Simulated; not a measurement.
# Cl4S8Mg2, r2SCAN: a self-consistent calculation at fixed positions

Program: an electronic-structure code (development build), plane waves with its own PAW datasets. The cell is a known structure type with other elements put in, at an estimated volume. It was generated, and needn't be a real material.

## Input

Lengths are in Å, energies in eV and positions fractional. Keys for the starting density, mixing and convergence are left out.

```yaml
crystal:
  lattice:
    - [0.0, 5.50084, 5.50084]
    - [5.50084, 0.0, 5.50084]
    - [5.50084, 5.50084, 0.0]
  atoms:
    - { symbol: Cl, position: [0.625, 0.625, 0.625] }
    - { symbol: Cl, position: [0.125, 0.625, 0.625] }
    - { symbol: Cl, position: [0.625, 0.625, 0.125] }
    - { symbol: Cl, position: [0.625, 0.125, 0.625] }
    - { symbol: S, position: [0.374, 0.374, 0.374] }
    - { symbol: S, position: [0.372, 0.876, 0.876] }
    - { symbol: S, position: [0.374, 0.374, 0.878] }
    - { symbol: S, position: [0.876, 0.372, 0.876] }
    - { symbol: S, position: [0.878, 0.374, 0.374] }
    - { symbol: S, position: [0.876, 0.876, 0.876] }
    - { symbol: S, position: [0.374, 0.878, 0.374] }
    - { symbol: S, position: [0.876, 0.876, 0.372] }
    - { symbol: Mg, position: [0.0, 0.0, 0.0] }
    - { symbol: Mg, position: [0.25, 0.25, 0.25] }
kpoints:
  mp_grid: { grid: [3, 3, 3], shift: [0.0, 0.0, 0.0] }
magnetization:
  spin_polarized: false
scf:
  occupations: { method: fermi_dirac }
  lower_state_search: "off"
hamiltonian:
  pseudopotentials: { kind: paw }
  xc: r2scan
basis:
  ecutwfc: 500
```

## Result

- Free energy: -15423.1595 eV per cell, -1101.6542 eV per atom (its zero depends on the PAW datasets)
- Energy extrapolated to zero smearing: -15422.8438 eV per cell
- Valence electrons: 96
- k-points at the start of the run: 4
- Spin: not polarised

Electrons near each atom are the smooth valence density's integral over a sphere (radii in Å: Cl 1.28, S 1.32, Mg 1.40). The spheres may overlap, only waves up to 11 Å⁻¹ are summed, and the values aren't ionic charges.

| Atom | Electrons |
|---|---|
| Cl 1 | 5.92 |
| Cl 2 | 5.92 |
| Cl 3 | 5.92 |
| Cl 4 | 5.92 |
| S 5 | 4.98 |
| S 6 | 4.98 |
| S 7 | 4.98 |
| S 8 | 4.98 |
| S 9 | 4.98 |
| S 10 | 4.98 |
| S 11 | 4.98 |
| S 12 | 4.98 |
| Mg 13 | 9.29 |
| Mg 14 | 9.29 |

Long-wave Fourier components of the smooth valence density, as its integral over the cell times exp(-iG·r), in electrons:

| h k l | d, Å | Re | Im |
|---|---|---|---|
| 0 0 1 | 6.352 | 0.84 | -0.84 |
| 0 1 0 | 6.352 | 0.84 | -0.84 |
| 1 0 0 | 6.352 | 0.84 | -0.84 |
| 1 1 1 | 6.352 | 0.84 | 0.84 |
| 0 1 -1 | 3.890 | 15.7 | 0.00 |
| 1 0 -1 | 3.890 | 15.7 | 0.00 |
| 1 1 2 | 3.890 | 15.7 | 0.00 |
| 1 2 1 | 3.890 | 15.7 | 0.00 |
| 1 -1 0 | 3.890 | 15.7 | 0.00 |
| 2 1 1 | 3.890 | 15.7 | 0.00 |
| 1 1 -1 | 3.317 | 12.9 | -12.9 |
| 1 2 0 | 3.317 | 12.9 | 12.9 |
| 2 1 0 | 3.317 | 12.9 | 12.9 |
| 2 2 1 | 3.317 | 12.9 | -12.9 |

This state isn't known to be the ground state.
